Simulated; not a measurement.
# Cs4Ni2As4, PBE: a self-consistent calculation at fixed positions

Program: an electronic-structure code (development build), plane waves with its own PAW datasets. The cell is a known structure type with other elements put in, then strained and with its atoms displaced. It was generated, and needn't be a real material.

## Input

Lengths are in Å, energies in eV and positions fractional. Keys for the starting density, mixing and convergence are left out.

```yaml
crystal:
  lattice:
    - [-0.002515, 0.017439, 6.468268]
    - [7.172318, -3.789008, 3.221026]
    - [7.174647, 3.788656, -3.226676]
  atoms:
    - { symbol: Cs, position: [0.345007, 0.022253, 0.689324] }
    - { symbol: Cs, position: [0.662997, 0.979193, 0.30905] }
    - { symbol: Cs, position: [0.173373, 0.679786, 0.02568] }
    - { symbol: Cs, position: [0.843155, 0.29178, 0.001959] }
    - { symbol: Ni, position: [0.269247, 0.471211, 0.528824] }
    - { symbol: Ni, position: [0.790769, 0.48829, 0.483856] }
    - { symbol: As, position: [0.339259, 0.741194, 0.433479] }
    - { symbol: As, position: [0.654664, 0.258772, 0.588032] }
    - { symbol: As, position: [0.083617, 0.442978, 0.69651] }
    - { symbol: As, position: [0.867185, 0.536015, 0.276096] }
kpoints:
  mp_grid: { grid: [4, 3, 3], shift: [0.0, 0.0, 0.0] }
magnetization:
  spin_polarized: false
scf:
  occupations: { method: fermi_dirac }
  lower_state_search: "off"
hamiltonian:
  pseudopotentials: { kind: paw }
  xc: pbe
basis:
  ecutwfc: 420
```

## Result

- Free energy: -53787.6537 eV per cell, -5378.7654 eV per atom (its zero depends on the PAW datasets)
- Energy extrapolated to zero smearing: -53787.5116 eV per cell
- Valence electrons: 132
- k-points at the start of the run: 19
- Spin: not polarised

Electrons near each atom are the smooth valence density's integral over a sphere (radii in Å: Cs 1.40, Ni 1.38, As 1.40). The spheres may overlap, only waves up to 11 Å⁻¹ are summed, and the values aren't ionic charges.

| Atom | Electrons |
|---|---|
| Cs 1 | 6.71 |
| Cs 2 | 6.71 |
| Cs 3 | 6.71 |
| Cs 4 | 6.69 |
| Ni 5 | 17.91 |
| Ni 6 | 18.71 |
| As 7 | 13.87 |
| As 8 | 14.04 |
| As 9 | 14.79 |
| As 10 | 14.39 |

Long-wave Fourier components of the smooth valence density, as its integral over the cell times exp(-iG·r), in electrons:

| h k l | d, Å | Re | Im |
|---|---|---|---|
| 0 1 1 | 7.173 | 55.1 | 4.19 |
| 0 1 0 | 6.713 | -52.3 | -6.45 |
| 0 0 1 | 6.712 | -55.9 | 1.15 |
| 1 0 -1 | 5.898 | -4.92 | 2.18 |
| 1 1 0 | 5.895 | -5.13 | -4.24 |
| 1 0 0 | 4.938 | 7.36 | 2.20 |
| 1 1 -1 | 4.911 | 11.0 | 1.67 |
| 1 -1 -1 | 4.068 | 21.6 | 0.27 |
| 1 1 1 | 4.066 | -12.0 | -0.28 |
| 1 0 -2 | 4.054 | -6.95 | -4.22 |
| 1 2 0 | 4.051 | 22.9 | 6.32 |
| 0 2 1 | 4.047 | -35.7 | -12.3 |
| 0 1 2 | 4.047 | -42.9 | 5.35 |
| 1 -1 -2 | 3.847 | -5.65 | 1.47 |

This state isn't known to be the ground state.
